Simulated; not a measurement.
# Ni2S2Tl, r2SCAN +U: a self-consistent calculation at fixed positions

Program: an electronic-structure code (development build), plane waves with its own PAW datasets. The cell is disordered. It was generated, and needn't be a real material.

## Input

Lengths are in Å, energies in eV and positions fractional. Keys for the starting density, mixing and convergence are left out.

```yaml
crystal:
  lattice:
    - [4.724152, 0.117429, -0.263791]
    - [-0.586355, 4.462642, 0.392145]
    - [-1.460674, 0.376327, 4.639952]
  atoms:
    - { symbol: Ni, position: [0.32903, 0.827891, 0.381018] }
    - { symbol: Ni, position: [0.736647, 0.134055, 0.087227] }
    - { symbol: S, position: [0.937305, 0.973973, 0.639096] }
    - { symbol: S, position: [0.800634, 0.656852, 0.040915] }
    - { symbol: Tl, position: [0.215555, 0.451706, 0.886138] }
kpoints:
  mp_grid: { grid: [4, 4, 4], shift: [0.0, 0.5, 0.0] }
magnetization:
  spin_polarized: false
scf:
  occupations: { method: fermi_dirac, width: 0.1428 }
  lower_state_search: "off"
hamiltonian:
  pseudopotentials: { kind: paw }
  xc: r2scan
  hubbard:
    projectors: all-electron-ortho-atomic
    sites: [{ species: Ni, l: d, u_eff: 6.15 }]
basis:
  ecutwfc: 500
```

## Result

- Free energy: -24953.1298 eV per cell, -4990.6260 eV per atom (its zero depends on the PAW datasets)
- Energy extrapolated to zero smearing: -24953.0133 eV per cell
- Valence electrons: 61
- k-points at the start of the run: 32
- Spin: not polarised

Electrons near each atom are the smooth valence density's integral over a sphere (radii in Å: Ni 1.38, S 1.32, Tl 1.40). The spheres may overlap, only waves up to 11 Å⁻¹ are summed, and the values aren't ionic charges.

| Atom | Electrons |
|---|---|
| Ni 1 | 17.18 |
| Ni 2 | 17.61 |
| S 3 | 5.24 |
| S 4 | 5.38 |
| Tl 5 | 11.36 |

Eigenvalues of the Hubbard occupation matrices (for one spin):

- Ni 1 3d: 0.70 0.94 0.97 0.98 0.98
- Ni 2 3d: 0.71 0.93 0.95 0.97 0.98

Long-wave Fourier components of the smooth valence density, as its integral over the cell times exp(-iG·r), in electrons:

| h k l | d, Å | Re | Im |
|---|---|---|---|
| 0 0 1 | 4.503 | 10.4 | -10.6 |
| 1 0 0 | 4.429 | -1.75 | -1.95 |
| 0 1 0 | 4.425 | 10.6 | 3.33 |
| 1 0 -1 | 3.878 | 0.33 | 9.61 |
| 0 1 1 | 3.466 | -1.27 | -30.1 |
| 1 -1 -1 | 3.229 | 2.57 | -7.50 |
| 1 -1 0 | 3.202 | -20.2 | 14.3 |
| 1 1 0 | 3.063 | 13.4 | 5.34 |
| 0 1 -1 | 2.917 | -9.04 | -6.16 |
| 1 0 1 | 2.731 | 6.83 | 23.4 |
| 1 1 -1 | 2.680 | 3.82 | 28.2 |
| 1 1 1 | 2.408 | -8.11 | 8.23 |
| 1 0 -2 | 2.353 | -27.9 | 10.4 |
| 2 0 -1 | 2.321 | -16.9 | -18.9 |

This state isn't known to be the ground state.
